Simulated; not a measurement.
# Pb2Ga4Pt8, PBE: a self-consistent calculation at fixed positions

Program: an electronic-structure code (development build), plane waves with its own PAW datasets. The cell is a known structure type with other elements put in, at an estimated volume, with no exact symmetry. It was generated, and needn't be a real material.

## Input

Lengths are in Å, energies in eV and positions fractional. Keys for the starting density, mixing and convergence are left out.

```yaml
crystal:
  lattice:
    - [3.158157, 0.0, 5.0471]
    - [0.0, 9.478594, 0.0]
    - [-2.7965, 0.0, 5.0471]
  atoms:
    - { symbol: Pb, position: [0.0599, 0.25, 0.9703] }
    - { symbol: Pb, position: [0.947, 0.7501, 0.027] }
    - { symbol: Ga, position: [0.3488, 0.0535, 0.3639] }
    - { symbol: Ga, position: [0.6585, 0.9486, 0.7095] }
    - { symbol: Ga, position: [0.6576, 0.5523, 0.7098] }
    - { symbol: Ga, position: [0.3478, 0.4476, 0.364] }
    - { symbol: Pt, position: [0.3684, 0.0607, 0.0031] }
    - { symbol: Pt, position: [0.3668, 0.4426, 0.9999] }
    - { symbol: Pt, position: [0.0042, 0.9985, 0.6711] }
    - { symbol: Pt, position: [0.001, 0.5028, 0.6714] }
    - { symbol: Pt, position: [0.6349, 0.8408, 0.3663] }
    - { symbol: Pt, position: [0.6399, 0.5608, 0.3643] }
    - { symbol: Pt, position: [0.6242, 0.7523, 0.8641] }
    - { symbol: Pt, position: [0.3868, 0.2494, 0.4838] }
kpoints:
  mp_grid: { grid: [4, 2, 4], shift: [0.0, 0.5, 0.0] }
magnetization:
  spin_polarized: false
scf:
  occupations: { method: fermi_dirac, width: 0.0231 }
  lower_state_search: "off"
hamiltonian:
  pseudopotentials: { kind: paw }
  xc: pbe
basis:
  ecutwfc: 420
```

## Result

- Free energy: -139102.7535 eV per cell, -9935.9110 eV per atom (its zero depends on the PAW datasets)
- Energy extrapolated to zero smearing: -139102.7491 eV per cell
- Valence electrons: 224
- k-points at the start of the run: 16
- Spin: not polarised

Electrons near each atom are the smooth valence density's integral over a sphere (radii in Å: Pb 1.40, Ga 1.40, Pt 1.40). The spheres may overlap, only waves up to 11 Å⁻¹ are summed, and the values aren't ionic charges.

| Atom | Electrons |
|---|---|
| Pb 1 | 12.18 |
| Pb 2 | 12.73 |
| Ga 3 | 14.43 |
| Ga 4 | 14.68 |
| Ga 5 | 15.23 |
| Ga 6 | 15.05 |
| Pt 7 | 17.59 |
| Pt 8 | 17.59 |
| Pt 9 | 17.56 |
| Pt 10 | 17.58 |
| Pt 11 | 17.54 |
| Pt 12 | 17.64 |
| Pt 13 | 17.64 |
| Pt 14 | 17.63 |

Long-wave Fourier components of the smooth valence density, as its integral over the cell times exp(-iG·r), in electrons:

| h k l | d, Å | Re | Im |
|---|---|---|---|
| 0 1 0 | 9.479 | -6.43 | 8.62 |
| 1 0 0 | 5.209 | -36.6 | 0.97 |
| 0 0 1 | 5.048 | -8.18 | 18.3 |
| 1 0 1 | 5.047 | -8.01 | 18.8 |
| 0 2 0 | 4.739 | 39.6 | 2.61 |
| 1 1 0 | 4.565 | -55.7 | -7.10 |
| 1 -1 0 | 4.565 | 62.0 | -1.48 |
| 0 1 1 | 4.455 | -4.51 | 8.42 |
| 0 1 -1 | 4.455 | 11.6 | 0.33 |
| 1 1 1 | 4.455 | 6.48 | -1.94 |
| 1 -1 1 | 4.455 | -17.7 | 3.49 |
| 1 2 0 | 3.505 | -7.79 | -12.4 |
| 1 -2 0 | 3.505 | -2.84 | -8.83 |
| 0 2 1 | 3.455 | -20.8 | 12.0 |

This state isn't known to be the ground state.
